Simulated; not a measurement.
# BaS2Cu2, a composed functional: a self-consistent calculation at fixed positions

Program: an electronic-structure code (development build), plane waves with its own PAW datasets. The cell is a known structure type with other elements put in, at an estimated volume. It was generated, and needn't be a real material.

## Input

Lengths are in Å, energies in eV and positions fractional. Keys for the starting density, mixing and convergence are left out.

```yaml
crystal:
  lattice:
    - [0.0, 3.903016, 0.0]
    - [3.903016, 0.0, 0.0]
    - [1.951508, 1.951508, -6.36921]
  atoms:
    - { symbol: Ba, position: [0.0, 0.0, 0.0] }
    - { symbol: S, position: [0.3614, 0.3614, 0.2772] }
    - { symbol: S, position: [0.6386, 0.6386, 0.7228] }
    - { symbol: Cu, position: [0.75, 0.25, 0.5] }
    - { symbol: Cu, position: [0.25, 0.75, 0.5] }
kpoints:
  mp_grid: { grid: [5, 5, 3], shift: [0.5, 0.5, 0.0] }
magnetization:
  spin_polarized: false
scf:
  occupations: { method: gaussian, width: 0.1231 }
  lower_state_search: "off"
hamiltonian:
  pseudopotentials: { kind: paw }
  xc:
    exchange: { pbe: { weight: 1.0, kappa: 0.715, mu: 0.1952 } }
    correlation: lda
basis:
  ecutwfc: 420
```

## Result

- Free energy: -21110.6290 eV per cell, -4222.1258 eV per atom (its zero depends on the PAW datasets)
- Energy extrapolated to zero smearing: -21110.6290 eV per cell
- Valence electrons: 60
- k-points at the start of the run: 24
- Spin: not polarised

Electrons near each atom are the smooth valence density's integral over a sphere (radii in Å: Ba 1.40, S 1.32, Cu 1.40). The spheres may overlap, only waves up to 11 Å⁻¹ are summed, and the values aren't ionic charges.

| Atom | Electrons |
|---|---|
| Ba 1 | 7.45 |
| S 2 | 5.51 |
| S 3 | 5.51 |
| Cu 4 | 18.63 |
| Cu 5 | 18.63 |

Long-wave Fourier components of the smooth valence density, as its integral over the cell times exp(-iG·r), in electrons:

| h k l | d, Å | Re | Im |
|---|---|---|---|
| 0 0 1 | 6.369 | -29.7 | 0.00 |
| 0 1 0 | 3.732 | 0.06 | 0.00 |
| 0 1 1 | 3.732 | 0.06 | 0.00 |
| 1 0 0 | 3.732 | 0.06 | 0.00 |
| 1 0 1 | 3.732 | 0.06 | 0.00 |
| 0 0 2 | 3.185 | 28.1 | 0.00 |
| 0 1 2 | 2.873 | 7.39 | 0.00 |
| 0 1 -1 | 2.873 | 7.39 | 0.00 |
| 1 0 2 | 2.873 | 7.39 | 0.00 |
| 1 0 -1 | 2.873 | 7.39 | 0.00 |
| 1 1 1 | 2.760 | -20.6 | 0.00 |
| 1 -1 0 | 2.760 | -20.6 | 0.00 |
| 1 1 0 | 2.532 | 28.7 | 0.00 |
| 1 1 2 | 2.532 | 28.7 | 0.00 |

This state isn't known to be the ground state.
